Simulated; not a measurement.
# SrSn2Ag2, PBE: a self-consistent calculation at fixed positions

Program: an electronic-structure code (development build), plane waves with its own PAW datasets. The cell is strained, with displaced atoms. It was generated, and needn't be a real material.

## Input

Lengths are in Å, energies in eV and positions fractional. Keys for the starting density, mixing and convergence are left out.

```yaml
crystal:
  lattice:
    - [-0.070511, 4.584331, -0.064443]
    - [4.588857, -0.070511, -0.019421]
    - [2.283563, 2.337843, -6.029901]
  atoms:
    - { symbol: Sr, position: [0.00616, 0.009805, 0.000574] }
    - { symbol: Sn, position: [0.375256, 0.385007, 0.239396] }
    - { symbol: Sn, position: [0.613598, 0.613246, 0.766017] }
    - { symbol: Ag, position: [0.745014, 0.255197, 0.501026] }
    - { symbol: Ag, position: [0.24101, 0.75366, 0.505789] }
kpoints:
  mp_grid: { grid: [4, 4, 3], shift: [0.0, 0.5, 0.5] }
magnetization:
  spin_polarized: false
scf:
  occupations: { method: fermi_dirac }
  lower_state_search: "off"
hamiltonian:
  pseudopotentials: { kind: paw }
  xc: pbe
basis:
  ecutwfc: 420
```

## Result

- Free energy: -30775.4749 eV per cell, -6155.0950 eV per atom (its zero depends on the PAW datasets)
- Energy extrapolated to zero smearing: -30775.4445 eV per cell
- Valence electrons: 76
- k-points at the start of the run: 24
- Spin: not polarised

Electrons near each atom are the smooth valence density's integral over a sphere (radii in Å: Sr 1.40, Sn 1.40, Ag 1.40). The spheres may overlap, only waves up to 11 Å⁻¹ are summed, and the values aren't ionic charges.

| Atom | Electrons |
|---|---|
| Sr 1 | 8.01 |
| Sn 2 | 12.35 |
| Sn 3 | 12.36 |
| Ag 4 | 18.11 |
| Ag 5 | 18.11 |

Long-wave Fourier components of the smooth valence density, as its integral over the cell times exp(-iG·r), in electrons:

| h k l | d, Å | Re | Im |
|---|---|---|---|
| 0 0 1 | 5.986 | -24.1 | 0.67 |
| 1 0 1 | 4.319 | -8.97 | -0.56 |
| 0 1 1 | 4.296 | -8.91 | -0.23 |
| 0 1 0 | 4.271 | -9.48 | -0.48 |
| 1 0 0 | 4.240 | -8.43 | -0.77 |
| 1 -1 0 | 3.293 | -4.18 | -1.30 |
| 1 1 1 | 3.193 | -4.38 | 0.04 |
| 1 0 2 | 3.051 | 14.3 | -0.21 |
| 0 1 2 | 3.024 | 15.6 | -0.66 |
| 0 1 -1 | 2.998 | 14.7 | -0.05 |
| 0 0 2 | 2.993 | 13.6 | -0.56 |
| 1 0 -1 | 2.969 | 13.7 | 0.31 |
| 1 -1 1 | 2.902 | 30.8 | 1.35 |
| 1 -1 -1 | 2.869 | 29.4 | 2.42 |

This state isn't known to be the ground state.
